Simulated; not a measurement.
# Pr2Ag2, PBE: a self-consistent calculation at fixed positions

Program: an electronic-structure code (development build), plane waves with its own PAW datasets. The cell matches entry 1509512 of the Crystallography Open Database, at 0.970 times its volume per atom.

## Input

Lengths are in Å, energies in eV and positions fractional. Keys for the starting density, mixing and convergence are left out.

```yaml
crystal:
  lattice:
    - [3.69664546, 0.0, 0.0]
    - [0.0, 7.39329091, 0.0]
    - [0.0, 0.0, 3.69664546]
  atoms:
    - { symbol: Pr, position: [0.5, 0.25, 0.5] }
    - { symbol: Pr, position: [0.5, 0.75, 0.5] }
    - { symbol: Ag, position: [0.0, 0.0, 0.0] }
    - { symbol: Ag, position: [0.0, 0.5, 0.0] }
kpoints:
  mp_grid: { grid: [5, 3, 5], shift: [0.0, 0.5, 0.0] }
magnetization:
  spin_polarized: true
scf:
  occupations: { method: methfessel_paxton, width: 0.0975 }
hamiltonian:
  pseudopotentials: { kind: paw }
  xc: pbe
basis:
  ecutwfc: 420
```

## Result

- Free energy: -29050.9441 eV per cell, -7262.7360 eV per atom (its zero depends on the PAW datasets)
- Energy extrapolated to zero smearing: -29050.9476 eV per cell
- Valence electrons: 64
- k-points at the start of the run: 38 (the crystal's symmetry wasn't imposed)
- Spin: collinear
- Total spin moment of the cell: about 0.0 μB

Electrons near each atom are the smooth valence density's integral over a sphere (radii in Å: Pr 1.40, Ag 1.40). The spheres may overlap, only waves up to 11 Å⁻¹ are summed, and the values aren't ionic charges. The spin moments are the program's own, from other spheres that don't overlap.

| Atom | Electrons | Spin moment, μB |
|---|---|---|
| Pr 1 | 10.46 | -2.30 |
| Pr 2 | 10.46 | 2.30 |
| Ag 3 | 18.14 | 0.00 |
| Ag 4 | 18.14 | 0.00 |

Long-wave Fourier components of the smooth valence density, as its integral over the cell times exp(-iG·r), in electrons:

| h k l | d, Å | Re | Im |
|---|---|---|---|
| 0 0 1 | 3.697 | 14.4 | 0.00 |
| 1 0 0 | 3.697 | 14.4 | 0.00 |
| 0 2 0 | 3.697 | 14.4 | 0.00 |
| 1 0 1 | 2.614 | 31.6 | 0.00 |
| 1 0 -1 | 2.614 | 31.6 | 0.00 |
| 0 2 1 | 2.614 | 31.6 | 0.00 |
| 0 2 -1 | 2.614 | 31.6 | 0.00 |
| 1 2 0 | 2.614 | 31.6 | 0.00 |
| 1 -2 0 | 2.614 | 31.6 | 0.00 |
| 1 2 1 | 2.134 | 11.8 | 0.00 |
| 1 2 -1 | 2.134 | 11.8 | 0.00 |
| 1 -2 1 | 2.134 | 11.8 | 0.00 |
| 1 -2 -1 | 2.134 | 11.8 | 0.00 |
| 0 0 2 | 1.848 | 18.6 | 0.00 |

This state isn't known to be the ground state. An open f shell has many self-consistent states, and a run often ends in a higher one.
